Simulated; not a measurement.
# Ni2F4, r2SCAN: a self-consistent calculation at fixed positions

Program: an electronic-structure code (development build), plane waves with its own PAW datasets. The cell matches entry 9007538 of the Crystallography Open Database, at 1.040 times its volume per atom.

## Input

Lengths are in Å, energies in eV and positions fractional. Keys for the starting density, mixing and convergence are left out.

```yaml
crystal:
  lattice:
    - [4.71155666, 0.0, 0.0]
    - [0.0, 4.71155666, 0.0]
    - [0.0, 0.0, 3.12475772]
  atoms:
    - { symbol: Ni, position: [0.0, 0.0, 0.0] }
    - { symbol: Ni, position: [0.5, 0.5, 0.5] }
    - { symbol: F, position: [0.3012, 0.3012, 0.0] }
    - { symbol: F, position: [0.1988, 0.8012, 0.5] }
    - { symbol: F, position: [0.6988, 0.6988, 0.0] }
    - { symbol: F, position: [0.8012, 0.1988, 0.5] }
kpoints:
  mp_grid: { grid: [4, 4, 6], shift: [0.0, 0.0, 0.0] }
magnetization:
  spin_polarized: false
scf:
  occupations: { method: fermi_dirac }
  lower_state_search: "off"
hamiltonian:
  pseudopotentials: { kind: paw }
  xc: r2scan
basis:
  ecutwfc: 500
```

## Result

- Free energy: -14928.1571 eV per cell, -2488.0262 eV per atom (its zero depends on the PAW datasets)
- Energy extrapolated to zero smearing: -14928.0477 eV per cell
- Valence electrons: 64
- k-points at the start of the run: 24
- Spin: not polarised

Electrons near each atom are the smooth valence density's integral over a sphere (radii in Å: Ni 1.38, F 0.96). The spheres may overlap, only waves up to 11 Å⁻¹ are summed, and the values aren't ionic charges.

| Atom | Electrons |
|---|---|
| Ni 1 | 17.54 |
| Ni 2 | 17.54 |
| F 3 | 6.72 |
| F 4 | 6.72 |
| F 5 | 6.72 |
| F 6 | 6.72 |

Long-wave Fourier components of the smooth valence density, as its integral over the cell times exp(-iG·r), in electrons:

| h k l | d, Å | Re | Im |
|---|---|---|---|
| 1 1 0 | 3.332 | 30.3 | 0.00 |
| 1 -1 0 | 3.332 | 30.3 | 0.00 |
| 0 1 1 | 2.604 | 18.8 | 0.00 |
| 0 1 -1 | 2.604 | 18.8 | 0.00 |
| 1 0 1 | 2.604 | 18.8 | 0.00 |
| 1 0 -1 | 2.604 | 18.8 | 0.00 |
| 0 2 0 | 2.356 | 8.87 | 0.00 |
| 2 0 0 | 2.356 | 8.87 | 0.00 |
| 1 1 1 | 2.279 | -16.3 | 0.00 |
| 1 1 -1 | 2.279 | -16.3 | 0.00 |
| 1 -1 1 | 2.279 | 16.3 | 0.00 |
| 1 -1 -1 | 2.279 | 16.3 | 0.00 |
| 1 2 0 | 2.107 | 9.60 | 0.00 |
| 1 -2 0 | 2.107 | -9.60 | 0.00 |

This state isn't known to be the ground state.
